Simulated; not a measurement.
# O8TaRb3, PBE: a self-consistent calculation at fixed positions

Program: an electronic-structure code (development build), plane waves with its own PAW datasets. The cell matches entry 1539332 of the Crystallography Open Database, at 1.010 times its volume per atom.

## Input

Lengths are in Å, energies in eV and positions fractional. Keys for the starting density, mixing and convergence are left out.

```yaml
crystal:
  lattice:
    - [-3.541917, 3.541917, 4.048621]
    - [3.541917, -3.541917, 4.048621]
    - [3.541917, 3.541917, -4.048621]
  atoms:
    - { symbol: O, position: [0.339, 0.339, 0.272] }
    - { symbol: O, position: [0.661, 0.933, 0.0] }
    - { symbol: O, position: [0.067, 0.067, 0.728] }
    - { symbol: O, position: [0.933, 0.661, 0.0] }
    - { symbol: Ta, position: [0.0, 0.0, 0.0] }
    - { symbol: Rb, position: [0.5, 0.5, 0.0] }
    - { symbol: O, position: [0.272, 0.272, 0.428] }
    - { symbol: O, position: [0.728, 0.156, 0.0] }
    - { symbol: O, position: [0.844, 0.844, 0.572] }
    - { symbol: O, position: [0.156, 0.728, 0.0] }
    - { symbol: Rb, position: [0.75, 0.25, 0.5] }
    - { symbol: Rb, position: [0.25, 0.75, 0.5] }
kpoints:
  mp_grid: { grid: [4, 4, 4], shift: [0.0, 0.0, 0.0] }
magnetization:
  spin_polarized: false
scf:
  occupations: { method: fermi_dirac }
  lower_state_search: "off"
hamiltonian:
  pseudopotentials: { kind: paw }
  xc: pbe
basis:
  ecutwfc: 420
```

## Result

- Free energy: -24269.3787 eV per cell, -2022.4482 eV per atom (its zero depends on the PAW datasets)
- Energy extrapolated to zero smearing: -24269.3787 eV per cell
- Valence electrons: 88
- k-points at the start of the run: 13
- Spin: not polarised

Electrons near each atom are the smooth valence density's integral over a sphere (radii in Å: O 0.95, Ta 1.40, Rb 1.40). The spheres may overlap, only waves up to 11 Å⁻¹ are summed, and the values aren't ionic charges.

| Atom | Electrons |
|---|---|
| O 1 | 5.76 |
| O 2 | 5.76 |
| O 3 | 5.76 |
| O 4 | 5.76 |
| Ta 5 | 11.21 |
| Rb 6 | 7.49 |
| O 7 | 5.73 |
| O 8 | 5.73 |
| O 9 | 5.73 |
| O 10 | 5.73 |
| Rb 11 | 7.50 |
| Rb 12 | 7.50 |

Long-wave Fourier components of the smooth valence density, as its integral over the cell times exp(-iG·r), in electrons:

| h k l | d, Å | Re | Im |
|---|---|---|---|
| 0 1 0 | 5.332 | 11.9 | 0.00 |
| 0 1 -1 | 5.332 | 11.9 | 0.00 |
| 1 0 0 | 5.332 | 11.9 | 0.00 |
| 1 0 -1 | 5.332 | 11.9 | 0.00 |
| 0 0 1 | 5.009 | 13.5 | 0.00 |
| 1 -1 0 | 5.009 | 13.5 | 0.00 |
| 1 1 -1 | 4.049 | 0.94 | 0.00 |
| 1 -1 1 | 3.542 | 2.76 | 0.00 |
| 1 -1 -1 | 3.542 | 2.76 | 0.00 |
| 0 2 -1 | 3.149 | 14.1 | -16.9 |
| 1 1 0 | 3.149 | 14.1 | 16.9 |
| 1 1 -2 | 3.149 | 14.1 | 16.9 |
| 2 0 -1 | 3.149 | 14.1 | -16.9 |
| 0 1 1 | 2.950 | -1.43 | 14.9 |

This state isn't known to be the ground state.
